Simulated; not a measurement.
# Au2La2Bi2Se6, r2SCAN: a self-consistent calculation at fixed positions

Program: an electronic-structure code (development build), plane waves with its own PAW datasets. The cell is a known structure type with other elements put in, at an estimated volume. It was generated, and needn't be a real material.

## Input

Lengths are in Å, energies in eV and positions fractional. Keys for the starting density, mixing and convergence are left out.

```yaml
crystal:
  lattice:
    - [4.233511, 0.0, 0.0]
    - [2.116756, -7.566048, 0.0]
    - [0.0, 0.0, -10.973148]
  atoms:
    - { symbol: Au, position: [0.45581, 0.08838, 0.75] }
    - { symbol: Au, position: [0.54419, 0.91162, 0.25] }
    - { symbol: La, position: [0.0, 0.0, 0.0] }
    - { symbol: La, position: [0.0, 0.0, 0.5] }
    - { symbol: Bi, position: [0.74254, 0.51492, 0.75] }
    - { symbol: Bi, position: [0.25746, 0.48508, 0.25] }
    - { symbol: Se, position: [0.37349, 0.25302, 0.9474] }
    - { symbol: Se, position: [0.62651, 0.74698, 0.4474] }
    - { symbol: Se, position: [0.62651, 0.74698, 0.0526] }
    - { symbol: Se, position: [0.37349, 0.25302, 0.5526] }
    - { symbol: Se, position: [0.06187, 0.87626, 0.75] }
    - { symbol: Se, position: [0.93813, 0.12374, 0.25] }
kpoints:
  mp_grid: { grid: [5, 3, 2], shift: [0.0, 0.5, 0.5] }
magnetization:
  spin_polarized: false
scf:
  occupations: { method: fermi_dirac }
  lower_state_search: "off"
hamiltonian:
  pseudopotentials: { kind: paw }
  xc: r2scan
basis:
  ecutwfc: 500
```

## Result

- Free energy: -96555.3745 eV per cell, -8046.2812 eV per atom (its zero depends on the PAW datasets)
- Energy extrapolated to zero smearing: -96555.2449 eV per cell
- Valence electrons: 186
- k-points at the start of the run: 8
- Spin: not polarised

Electrons near each atom are the smooth valence density's integral over a sphere (radii in Å: Au 1.40, La 1.40, Bi 1.40, Se 1.40). The spheres may overlap, only waves up to 11 Å⁻¹ are summed, and the values aren't ionic charges.

| Atom | Electrons |
|---|---|
| Au 1 | 17.98 |
| Au 2 | 17.98 |
| La 3 | 8.23 |
| La 4 | 8.23 |
| Bi 5 | 12.46 |
| Bi 6 | 12.46 |
| Se 7 | 15.09 |
| Se 8 | 15.09 |
| Se 9 | 15.09 |
| Se 10 | 15.09 |
| Se 11 | 15.10 |
| Se 12 | 15.10 |

Long-wave Fourier components of the smooth valence density, as its integral over the cell times exp(-iG·r), in electrons:

| h k l | d, Å | Re | Im |
|---|---|---|---|
| 0 1 0 | 7.566 | 41.7 | 0.00 |
| 0 1 1 | 6.229 | 13.9 | 0.00 |
| 0 1 -1 | 6.229 | -13.9 | 0.00 |
| 0 0 2 | 5.487 | -24.3 | 0.00 |
| 0 1 2 | 4.442 | -10.9 | 0.00 |
| 0 1 -2 | 4.442 | -10.9 | 0.00 |
| 1 0 0 | 4.077 | -28.9 | 0.00 |
| 1 1 0 | 4.077 | -28.9 | 0.00 |
| 1 0 1 | 3.822 | 9.47 | 0.00 |
| 1 0 -1 | 3.822 | -9.47 | 0.00 |
| 1 1 1 | 3.822 | -9.47 | 0.00 |
| 1 1 -1 | 3.822 | 9.47 | 0.00 |
| 0 2 0 | 3.783 | -6.96 | 0.00 |
| 0 2 1 | 3.576 | 2.59 | 0.00 |

This state isn't known to be the ground state.
